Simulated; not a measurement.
# Ba4O2, LDA with spin-orbit coupling: a self-consistent calculation at fixed positions

Program: an electronic-structure code (development build), plane waves with its own PAW datasets. The cell is a known structure type with other elements put in, at an estimated volume. It was generated, and needn't be a real material.

## Input

Lengths are in Å, energies in eV and positions fractional. Keys for the starting density, mixing and convergence are left out.

```yaml
crystal:
  lattice:
    - [0.0, 5.502784, 0.0]
    - [5.502784, 0.0, 0.0]
    - [2.751392, 2.751392, -5.240747]
  atoms:
    - { symbol: Ba, position: [0.258, 0.258, 0.484] }
    - { symbol: Ba, position: [0.008, 0.508, 0.984] }
    - { symbol: Ba, position: [0.492, 0.992, 0.016] }
    - { symbol: Ba, position: [0.742, 0.742, 0.516] }
    - { symbol: O, position: [0.0, 0.0, 0.0] }
    - { symbol: O, position: [0.75, 0.25, 0.5] }
kpoints:
  mp_grid: { grid: [4, 4, 4], shift: [0.0, 0.0, 0.0] }
magnetization:
  noncollinear: true
  spin_orbit: true
scf:
  occupations: { method: fermi_dirac }
hamiltonian:
  pseudopotentials: { kind: paw_fr }
  xc: lda
basis:
  ecutwfc: 420
```

## Result

- Free energy: -24251.6415 eV per cell, -4041.9402 eV per atom (its zero depends on the PAW datasets)
- Energy extrapolated to zero smearing: -24251.5589 eV per cell
- Valence electrons: 52
- k-points at the start of the run: 13
- Spin: spinor wavefunctions, with every site's spin moment under 0.01 μB

Electrons near each atom are the smooth valence density's integral over a sphere (radii in Å: Ba 1.40, O 0.95). The spheres may overlap, only waves up to 11 Å⁻¹ are summed, and the values aren't ionic charges.

| Atom | Electrons |
|---|---|
| Ba 1 | 7.45 |
| Ba 2 | 7.45 |
| Ba 3 | 7.45 |
| Ba 4 | 7.45 |
| O 5 | 5.54 |
| O 6 | 5.54 |

Long-wave Fourier components of the smooth valence density, as its integral over the cell times exp(-iG·r), in electrons:

| h k l | d, Å | Re | Im |
|---|---|---|---|
| 0 1 0 | 4.872 | 4.86 | -4.86 |
| 0 1 1 | 4.872 | 4.86 | 4.86 |
| 1 0 0 | 4.872 | 4.86 | 4.86 |
| 1 0 1 | 4.872 | 4.86 | -4.86 |
| 1 1 0 | 3.124 | -5.15 | 0.00 |
| 1 1 2 | 3.124 | -5.15 | 0.00 |
| 1 -1 1 | 3.124 | -5.15 | 0.00 |
| 1 -1 -1 | 3.124 | -5.15 | 0.00 |
| 0 1 2 | 2.950 | 5.43 | -5.43 |
| 0 1 -1 | 2.950 | 5.43 | 5.43 |
| 1 0 2 | 2.950 | 5.43 | 5.43 |
| 1 0 -1 | 2.950 | 5.43 | -5.43 |
| 0 2 1 | 2.751 | 20.2 | 0.00 |
| 2 0 1 | 2.751 | 20.2 | 0.00 |

This state isn't known to be the ground state.
